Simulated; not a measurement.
# Si2ThMn2, a composed functional: a self-consistent calculation at fixed positions

Program: an electronic-structure code (development build), plane waves with its own PAW datasets. The cell is strained, with displaced atoms. It was generated, and needn't be a real material.

## Input

Lengths are in Å, energies in eV and positions fractional. Keys for the starting density, mixing and convergence are left out.

```yaml
crystal:
  lattice:
    - [0.022621, 4.050064, -0.046956]
    - [4.045452, 0.022621, 0.104873]
    - [1.897043, 2.09768, -5.32558]
  atoms:
    - { symbol: Si, position: [0.351501, 0.398733, 0.228078] }
    - { symbol: Si, position: [0.611571, 0.639365, 0.759568] }
    - { symbol: Th, position: [0.008989, 0.991147, 0.995926] }
    - { symbol: Mn, position: [0.765717, 0.261304, 0.4753] }
    - { symbol: Mn, position: [0.275198, 0.730798, 0.493462] }
kpoints:
  mp_grid: { grid: [5, 5, 4], shift: [0.5, 0.0, 0.5] }
magnetization:
  spin_polarized: false
scf:
  occupations: { method: cold, width: 0.1159 }
  lower_state_search: "off"
hamiltonian:
  pseudopotentials: { kind: paw }
  xc: { exchange: r2scan, correlation: pbe }
basis:
  ecutwfc: 500
```

## Result

- Free energy: -22327.9750 eV per cell, -4465.5950 eV per atom (its zero depends on the PAW datasets)
- Energy extrapolated to zero smearing: -22327.9749 eV per cell
- Valence electrons: 50
- k-points at the start of the run: 50
- Spin: not polarised

Electrons near each atom are the smooth valence density's integral over a sphere (radii in Å: Si 1.40, Th 1.40, Mn 1.40). The spheres may overlap, only waves up to 11 Å⁻¹ are summed, and the values aren't ionic charges.

| Atom | Electrons |
|---|---|
| Si 1 | 3.78 |
| Si 2 | 3.65 |
| Th 3 | 8.50 |
| Mn 4 | 14.61 |
| Mn 5 | 14.60 |

Long-wave Fourier components of the smooth valence density, as its integral over the cell times exp(-iG·r), in electrons:

| h k l | d, Å | Re | Im |
|---|---|---|---|
| 0 0 1 | 5.348 | -17.7 | -2.38 |
| 0 1 0 | 3.847 | 0.73 | 0.62 |
| 1 0 1 | 3.817 | 4.84 | -0.73 |
| 1 0 0 | 3.758 | 2.43 | -0.54 |
| 0 1 1 | 3.717 | 3.70 | 0.81 |
| 1 1 1 | 2.878 | -15.0 | 0.28 |
| 1 -1 0 | 2.843 | -14.7 | 3.18 |
| 0 1 -1 | 2.745 | 7.12 | -0.29 |
| 1 0 2 | 2.708 | 0.97 | -0.03 |
| 0 0 2 | 2.674 | 20.0 | 3.77 |
| 1 0 -1 | 2.645 | 3.20 | 0.00 |
| 0 1 2 | 2.608 | 3.76 | 0.31 |
| 1 -1 1 | 2.567 | 21.1 | -1.19 |
| 1 1 0 | 2.556 | 21.0 | -1.94 |

This state isn't known to be the ground state.
